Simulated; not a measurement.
# B2Yb2Rh6, PBE: a self-consistent calculation at fixed positions

Program: an electronic-structure code (development build), plane waves with its own PAW datasets. The cell is strained, with displaced atoms. It was generated, and needn't be a real material.

## Input

Lengths are in Å, energies in eV and positions fractional. Keys for the starting density, mixing and convergence are left out.

```yaml
crystal:
  lattice:
    - [8.15606, -0.061842, 0.148892]
    - [-0.030921, 4.140041, -0.031833]
    - [0.074446, -0.031833, 4.090267]
  atoms:
    - { symbol: B, position: [0.266736, 0.507102, 0.507225] }
    - { symbol: B, position: [0.752003, 0.519501, 0.449211] }
    - { symbol: Yb, position: [0.98683, 0.021785, 0.008899] }
    - { symbol: Yb, position: [0.511741, 0.975766, 0.013529] }
    - { symbol: Rh, position: [0.002467, 0.456009, 0.482251] }
    - { symbol: Rh, position: [0.479476, 0.472734, 0.472514] }
    - { symbol: Rh, position: [0.253667, 0.062769, 0.5471] }
    - { symbol: Rh, position: [0.750408, 0.008968, 0.514844] }
    - { symbol: Rh, position: [0.251335, 0.523369, 0.002531] }
    - { symbol: Rh, position: [0.734565, 0.50381, 0.006416] }
kpoints:
  mp_grid: { grid: [3, 4, 5], shift: [0.0, 0.0, 0.5] }
magnetization:
  spin_polarized: false
scf:
  occupations: { method: fermi_dirac }
  lower_state_search: "off"
hamiltonian:
  pseudopotentials: { kind: paw }
  xc: pbe
basis:
  ecutwfc: 420
```

## Result

- Free energy: -66322.1418 eV per cell, -6632.2142 eV per atom (its zero depends on the PAW datasets)
- Energy extrapolated to zero smearing: -66321.8388 eV per cell
- Valence electrons: 156
- k-points at the start of the run: 31
- Spin: not polarised

Electrons near each atom are the smooth valence density's integral over a sphere (radii in Å: B 1.15, Yb 1.40, Rh 1.40). The spheres may overlap, only waves up to 11 Å⁻¹ are summed, and the values aren't ionic charges.

| Atom | Electrons |
|---|---|
| B 1 | 4.31 |
| B 2 | 3.69 |
| Yb 3 | 22.28 |
| Yb 4 | 22.32 |
| Rh 5 | 16.56 |
| Rh 6 | 16.90 |
| Rh 7 | 16.72 |
| Rh 8 | 16.60 |
| Rh 9 | 16.60 |
| Rh 10 | 16.73 |

Long-wave Fourier components of the smooth valence density, as the integral over the cell of the density times exp(-iG·r), in electrons:

| h k l | d, Å | Re | Im |
|---|---|---|---|
| 1 0 0 | 8.151 | -2.13 | 1.17 |
| 0 1 0 | 4.139 | 7.50 | -8.84 |
| 0 0 1 | 4.088 | 9.02 | -2.67 |
| 2 0 0 | 4.076 | 7.52 | 2.15 |
| 1 -1 0 | 3.713 | 4.53 | 12.1 |
| 1 0 1 | 3.708 | 2.25 | 5.40 |
| 1 1 0 | 3.669 | -1.59 | -1.00 |
| 1 0 -1 | 3.602 | -4.39 | 2.91 |
| 2 0 1 | 2.940 | 13.8 | -13.0 |
| 0 1 -1 | 2.931 | 13.3 | 5.47 |
| 2 -1 0 | 2.926 | 13.3 | 1.63 |
| 0 1 1 | 2.887 | 14.8 | 16.1 |
| 2 1 0 | 2.883 | 15.8 | -1.75 |
| 2 0 -1 | 2.835 | 13.3 | 3.38 |

This state isn't known to be the ground state.
